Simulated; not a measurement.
# Hg6Si2O7, PBE: a self-consistent calculation at fixed positions

Program: an electronic-structure code (development build), plane waves with its own PAW datasets. The cell is strained, with displaced atoms. It was generated, and needn't be a real material.

## Input

Lengths are in Å, energies in eV and positions fractional. Keys for the starting density, mixing and convergence are left out.

```yaml
crystal:
  lattice:
    - [5.959048, 3.893493, 0.003865]
    - [5.959129, -3.893617, 0.00374]
    - [2.24526, -0.000113, -5.658231]
  atoms:
    - { symbol: Hg, position: [0.102187, 0.121851, 0.951552] }
    - { symbol: Hg, position: [0.88607, 0.883507, 0.036253] }
    - { symbol: Hg, position: [0.362646, 0.871304, 0.43302] }
    - { symbol: Hg, position: [0.127011, 0.644595, 0.546094] }
    - { symbol: Hg, position: [0.666752, 0.103788, 0.579911] }
    - { symbol: Hg, position: [0.866265, 0.371149, 0.432003] }
    - { symbol: Si, position: [0.641107, 0.657538, 0.894781] }
    - { symbol: Si, position: [0.323279, 0.343292, 0.106167] }
    - { symbol: O, position: [0.316561, 0.303542, 0.883771] }
    - { symbol: O, position: [0.694421, 0.695199, 0.113884] }
    - { symbol: O, position: [0.475703, 0.154615, 0.245133] }
    - { symbol: O, position: [0.849665, 0.52309, 0.729319] }
    - { symbol: O, position: [0.512643, 0.877072, 0.712545] }
    - { symbol: O, position: [0.148608, 0.483168, 0.281518] }
    - { symbol: O, position: [0.499621, 0.485925, 0.027822] }
kpoints:
  mp_grid: { grid: [3, 3, 3], shift: [0.5, 0.5, 0.0] }
magnetization:
  spin_polarized: false
scf:
  occupations: { method: fermi_dirac }
  lower_state_search: "off"
hamiltonian:
  pseudopotentials: { kind: paw }
  xc: pbe
basis:
  ecutwfc: 420
```

## Result

- Free energy: -88123.4112 eV per cell, -5874.8941 eV per atom (its zero depends on the PAW datasets)
- Energy extrapolated to zero smearing: -88123.4108 eV per cell
- Valence electrons: 170
- k-points at the start of the run: 14
- Spin: not polarised

Electrons near each atom are the smooth valence density's integral over a sphere (radii in Å: Hg 1.40, Si 1.40, O 0.95). The spheres may overlap, only waves up to 11 Å⁻¹ are summed, and the values aren't ionic charges.

| Atom | Electrons |
|---|---|
| Hg 1 | 18.52 |
| Hg 2 | 18.56 |
| Hg 3 | 18.55 |
| Hg 4 | 18.58 |
| Hg 5 | 18.56 |
| Hg 6 | 18.54 |
| Si 7 | 6.52 |
| Si 8 | 8.02 |
| O 9 | 5.86 |
| O 10 | 5.77 |
| O 11 | 5.80 |
| O 12 | 5.76 |
| O 13 | 5.73 |
| O 14 | 5.81 |
| O 15 | 5.80 |

Long-wave Fourier components of the smooth valence density, as the integral over the cell of the density times exp(-iG·r), in electrons:

| h k l | d, Å | Re | Im |
|---|---|---|---|
| 0 1 0 | 6.371 | 12.5 | 1.67 |
| 1 0 0 | 6.371 | 13.7 | 2.79 |
| 0 0 1 | 5.660 | -14.7 | -0.76 |
| 1 1 0 | 5.540 | -7.65 | 1.17 |
| 1 1 1 | 4.981 | -6.77 | 1.24 |
| 0 1 1 | 4.761 | 13.8 | 0.50 |
| 1 0 1 | 4.761 | 6.42 | 1.23 |
| 1 -1 0 | 3.894 | -20.6 | 2.93 |
| 1 0 -1 | 3.846 | 12.3 | -0.64 |
| 0 1 -1 | 3.846 | 9.29 | -10.2 |
| 1 2 1 | 3.414 | -6.48 | -0.94 |
| 2 1 1 | 3.414 | -3.27 | -6.87 |
| 1 1 -1 | 3.385 | 2.21 | 1.77 |
| 1 2 0 | 3.337 | -3.21 | 1.91 |

This state isn't known to be the ground state.
